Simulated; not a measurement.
# TlSe2Cl, PBE: a self-consistent calculation at fixed positions

Program: an electronic-structure code (development build), plane waves with its own PAW datasets. The cell is a known structure type with other elements put in, then strained and with its atoms displaced. It was generated, and needn't be a real material.

## Input

Lengths are in Å, energies in eV and positions fractional. Keys for the starting density, mixing and convergence are left out.

```yaml
crystal:
  lattice:
    - [3.987663, -0.110696, -0.080203]
    - [-2.089697, 3.385754, 0.010087]
    - [-2.191422, 1.093904, 8.31201]
  atoms:
    - { symbol: Tl, position: [0.183563, 0.856152, 0.510656] }
    - { symbol: Se, position: [0.345506, 0.600586, 0.163964] }
    - { symbol: Cl, position: [0.988083, 0.997772, 0.00461] }
    - { symbol: Se, position: [0.595017, 0.371939, 0.843698] }
kpoints:
  mp_grid: { grid: [6, 5, 2], shift: [0.0, 0.5, 0.5] }
magnetization:
  spin_polarized: false
scf:
  occupations: { method: fermi_dirac }
  lower_state_search: "off"
hamiltonian:
  pseudopotentials: { kind: paw }
  xc: pbe
basis:
  ecutwfc: 420
```

## Result

- Free energy: -23459.1623 eV per cell, -5864.7906 eV per atom (its zero depends on the PAW datasets)
- Energy extrapolated to zero smearing: -23459.1041 eV per cell
- Valence electrons: 52
- k-points at the start of the run: 30
- Spin: not polarised

Electrons near each atom are the smooth valence density's integral over a sphere (radii in Å: Tl 1.40, Se 1.40, Cl 1.28). The spheres may overlap, only waves up to 11 Å⁻¹ are summed, and the values aren't ionic charges.

| Atom | Electrons |
|---|---|
| Tl 1 | 11.13 |
| Se 2 | 14.72 |
| Cl 3 | 6.14 |
| Se 4 | 14.73 |

Long-wave Fourier components of the smooth valence density, as its integral over the cell times exp(-iG·r), in electrons:

| h k l | d, Å | Re | Im |
|---|---|---|---|
| 0 0 1 | 8.276 | 10.7 | 0.22 |
| 0 0 2 | 4.138 | 2.63 | -0.93 |
| 1 -1 -1 | 3.483 | -11.7 | 5.26 |
| 1 -1 0 | 3.350 | 1.90 | -6.40 |
| 0 1 0 | 3.305 | -8.73 | 4.54 |
| 1 0 0 | 3.284 | -9.06 | -9.60 |
| 1 0 -1 | 3.255 | 5.09 | 8.10 |
| 0 1 1 | 3.197 | 2.23 | -5.30 |
| 1 -1 -2 | 3.086 | -19.2 | -9.29 |
| 0 1 -1 | 2.955 | -20.9 | -7.74 |
| 1 0 1 | 2.884 | -19.3 | 3.03 |
| 1 -1 1 | 2.829 | 24.8 | 7.03 |
| 1 0 -2 | 2.825 | 25.4 | -0.56 |
| 0 0 3 | 2.759 | -23.3 | 2.43 |

This state isn't known to be the ground state.
